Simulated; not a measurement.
# Sc16Au16, a composed functional: a self-consistent calculation at fixed positions

Program: an electronic-structure code (development build), plane waves with its own PAW datasets. The cell is strained, with displaced atoms. It was generated, and needn't be a real material.

## Input

Lengths are in Å, energies in eV and positions fractional. Keys for the starting density, mixing and convergence are left out.

```yaml
crystal:
  lattice:
    - [6.63333, 3.293522, -0.077723]
    - [-6.762141, 10.138189, -0.010962]
    - [-0.055552, -0.044342, 6.563525]
  atoms:
    - { symbol: Sc, position: [0.28318, 0.042477, 0.244375] }
    - { symbol: Sc, position: [0.293468, 0.071566, 0.721006] }
    - { symbol: Sc, position: [0.554648, 0.294993, 0.223721] }
    - { symbol: Sc, position: [0.531254, 0.27329, 0.759065] }
    - { symbol: Sc, position: [0.808122, 0.554811, 0.243226] }
    - { symbol: Sc, position: [0.848902, 0.568049, 0.765178] }
    - { symbol: Sc, position: [0.062157, 0.82477, 0.234837] }
    - { symbol: Sc, position: [0.07147, 0.804425, 0.750812] }
    - { symbol: Sc, position: [0.941383, 0.187494, 0.225951] }
    - { symbol: Sc, position: [0.956523, 0.196894, 0.762268] }
    - { symbol: Sc, position: [0.228224, 0.44546, 0.2817] }
    - { symbol: Sc, position: [0.176887, 0.426287, 0.778278] }
    - { symbol: Sc, position: [0.436672, 0.672609, 0.249435] }
    - { symbol: Sc, position: [0.433011, 0.679705, 0.727503] }
    - { symbol: Sc, position: [0.681952, 0.931547, 0.19206] }
    - { symbol: Sc, position: [0.673334, 0.933699, 0.752456] }
    - { symbol: Au, position: [0.009308, 0.987336, 0.025187] }
    - { symbol: Au, position: [0.005226, 0.004708, 0.487682] }
    - { symbol: Au, position: [0.19209, 0.251459, 0.994523] }
    - { symbol: Au, position: [0.256985, 0.231439, 0.500599] }
    - { symbol: Au, position: [0.500949, 0.500648, 0.00184] }
    - { symbol: Au, position: [0.50241, 0.506927, 0.474318] }
    - { symbol: Au, position: [0.763329, 0.739862, 0.012923] }
    - { symbol: Au, position: [0.751954, 0.734744, 0.511093] }
    - { symbol: Au, position: [0.608731, 0.139458, 0.003058] }
    - { symbol: Au, position: [0.57935, 0.127092, 0.495135] }
    - { symbol: Au, position: [0.86892, 0.345899, 0.998527] }
    - { symbol: Au, position: [0.873654, 0.376792, 0.48477] }
    - { symbol: Au, position: [0.139487, 0.644701, 0.982226] }
    - { symbol: Au, position: [0.158884, 0.618845, 0.525547] }
    - { symbol: Au, position: [0.368236, 0.863874, 0.987594] }
    - { symbol: Au, position: [0.392891, 0.864531, 0.501696] }
kpoints:
  mp_grid: { grid: [3, 2, 3], shift: [0.0, 0.0, 0.0] }
magnetization:
  spin_polarized: false
scf:
  occupations: { method: fermi_dirac }
  lower_state_search: "off"
hamiltonian:
  pseudopotentials: { kind: paw }
  xc: { exchange: r2scan, correlation: pbesol }
basis:
  ecutwfc: 500
```

## Result

- Free energy: -245160.5315 eV per cell, -7661.2666 eV per atom (its zero depends on the PAW datasets)
- Energy extrapolated to zero smearing: -245160.1909 eV per cell
- Valence electrons: 480
- k-points at the start of the run: 10
- Spin: not polarised

Electrons near each atom are the smooth valence density's integral over a sphere (radii in Å: Sc 1.40, Au 1.40). The spheres may overlap, only waves up to 11 Å⁻¹ are summed, and the values aren't ionic charges.

| Atom | Electrons |
|---|---|
| Sc 1 | 9.77 |
| Sc 2 | 9.82 |
| Sc 3 | 9.71 |
| Sc 4 | 9.87 |
| Sc 5 | 9.56 |
| Sc 6 | 9.59 |
| Sc 7 | 9.73 |
| Sc 8 | 9.68 |
| Sc 9 | 9.79 |
| Sc 10 | 9.90 |
| Sc 11 | 9.71 |
| Sc 12 | 9.62 |
| Sc 13 | 9.70 |
| Sc 14 | 9.79 |
| Sc 15 | 9.59 |
| Sc 16 | 9.51 |
| Au 17 | 18.21 |
| Au 18 | 18.07 |
| Au 19 | 18.31 |
| Au 20 | 18.19 |
| Au 21 | 18.05 |
| Au 22 | 18.14 |
| Au 23 | 18.09 |
| Au 24 | 18.01 |
| Au 25 | 18.21 |
| Au 26 | 18.10 |
| Au 27 | 18.17 |
| Au 28 | 17.96 |
| Au 29 | 18.16 |
| Au 30 | 18.16 |
| Au 31 | 18.11 |
| Au 32 | 18.04 |

Long-wave Fourier components of the smooth valence density, as its integral over the cell times exp(-iG·r), in electrons:

| h k l | d, Å | Re | Im |
|---|---|---|---|
| 0 1 0 | 12.088 | 1.30 | 0.11 |
| 1 0 0 | 7.345 | -1.26 | -14.5 |
| 1 -1 0 | 6.664 | 2.34 | -1.67 |
| 0 0 1 | 6.562 | 7.33 | -2.05 |
| 0 2 0 | 6.044 | -18.2 | -13.3 |
| 1 1 0 | 5.950 | 5.24 | -9.29 |
| 0 1 -1 | 5.778 | 6.59 | 0.24 |
| 0 1 1 | 5.756 | 0.39 | -3.82 |
| 1 -2 0 | 4.988 | 2.00 | -15.5 |
| 1 0 -1 | 4.947 | 4.89 | 5.76 |
| 1 0 1 | 4.842 | 22.3 | 12.9 |
| 1 -1 -1 | 4.716 | -0.45 | 17.4 |
| 1 -1 1 | 4.637 | -5.31 | -10.1 |
| 0 2 -1 | 4.456 | -21.8 | 27.2 |

This state isn't known to be the ground state.
